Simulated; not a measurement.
# Sr3S7Ti2, PBE +U: a self-consistent calculation at fixed positions

Program: an electronic-structure code (development build), plane waves with its own PAW datasets. The cell is a known structure type with other elements put in, then strained and with its atoms displaced. It was generated, and needn't be a real material.

## Input

Lengths are in Å, energies in eV and positions fractional. Keys for the starting density, mixing and convergence are left out.

```yaml
crystal:
  lattice:
    - [0.029357, 4.479494, -0.027272]
    - [4.452524, 0.029357, -0.024181]
    - [2.304199, 2.32577, -11.47166]
  atoms:
    - { symbol: Sr, position: [0.483049, 0.544834, 0.003152] }
    - { symbol: S, position: [0.003468, 0.017694, 0.005219] }
    - { symbol: Sr, position: [0.327357, 0.328132, 0.372527] }
    - { symbol: Sr, position: [0.671349, 0.694084, 0.62485] }
    - { symbol: S, position: [0.169716, 0.18124, 0.616631] }
    - { symbol: S, position: [0.787608, 0.793525, 0.384411] }
    - { symbol: S, position: [0.621841, 0.108816, 0.807628] }
    - { symbol: S, position: [0.118311, 0.623152, 0.803464] }
    - { symbol: S, position: [0.427233, 0.904639, 0.192228] }
    - { symbol: S, position: [0.892154, 0.41822, 0.193552] }
    - { symbol: Ti, position: [0.12202, 0.061188, 0.825654] }
    - { symbol: Ti, position: [0.89716, 0.87461, 0.202044] }
kpoints:
  mp_grid: { grid: [4, 4, 2], shift: [0.5, 0.5, 0.5] }
magnetization:
  spin_polarized: true
scf:
  occupations: { method: gaussian, width: 0.2119 }
hamiltonian:
  pseudopotentials: { kind: paw }
  xc: pbe
  hubbard:
    projectors: all-electron-ortho-atomic
    sites: [{ species: Ti, l: d, u_eff: 2.35 }]
basis:
  ecutwfc: 420
```

## Result

- Free energy: -21956.7955 eV per cell, -1829.7330 eV per atom (its zero depends on the PAW datasets)
- Energy extrapolated to zero smearing: -21956.7940 eV per cell
- Valence electrons: 96
- k-points at the start of the run: 16
- Spin: collinear, with every site's spin moment under 0.01 μB

Electrons near each atom are the smooth valence density's integral over a sphere (radii in Å: Sr 1.40, S 1.32, Ti 1.40). The spheres may overlap, only waves up to 11 Å⁻¹ are summed, and the values aren't ionic charges.

| Atom | Electrons |
|---|---|
| Sr 1 | 8.05 |
| S 2 | 5.77 |
| Sr 3 | 8.09 |
| Sr 4 | 8.08 |
| S 5 | 5.43 |
| S 6 | 5.62 |
| S 7 | 5.64 |
| S 8 | 5.74 |
| S 9 | 5.70 |
| S 10 | 5.74 |
| Ti 11 | 12.07 |
| Ti 12 | 12.17 |

Long-wave Fourier components of the smooth valence density, as its integral over the cell times exp(-iG·r), in electrons:

| h k l | d, Å | Re | Im |
|---|---|---|---|
| 0 0 1 | 11.445 | 9.96 | -1.12 |
| 0 0 2 | 5.722 | -15.6 | 1.69 |
| 1 0 1 | 4.406 | 13.2 | -1.98 |
| 1 0 0 | 4.386 | 7.89 | -0.48 |
| 0 1 1 | 4.379 | 11.4 | 4.31 |
| 0 1 0 | 4.361 | 10.4 | 5.67 |
| 1 0 2 | 3.883 | 0.84 | -1.32 |
| 0 1 2 | 3.864 | -1.05 | -0.11 |
| 1 0 -1 | 3.842 | -3.61 | -1.98 |
| 0 1 -1 | 3.827 | -0.59 | -1.34 |
| 0 0 3 | 3.815 | -5.67 | 3.53 |
| 1 0 3 | 3.221 | -19.5 | 3.68 |
| 0 1 3 | 3.209 | -20.2 | 2.38 |
| 1 0 -2 | 3.182 | -20.0 | -2.08 |

This state isn't known to be the ground state.
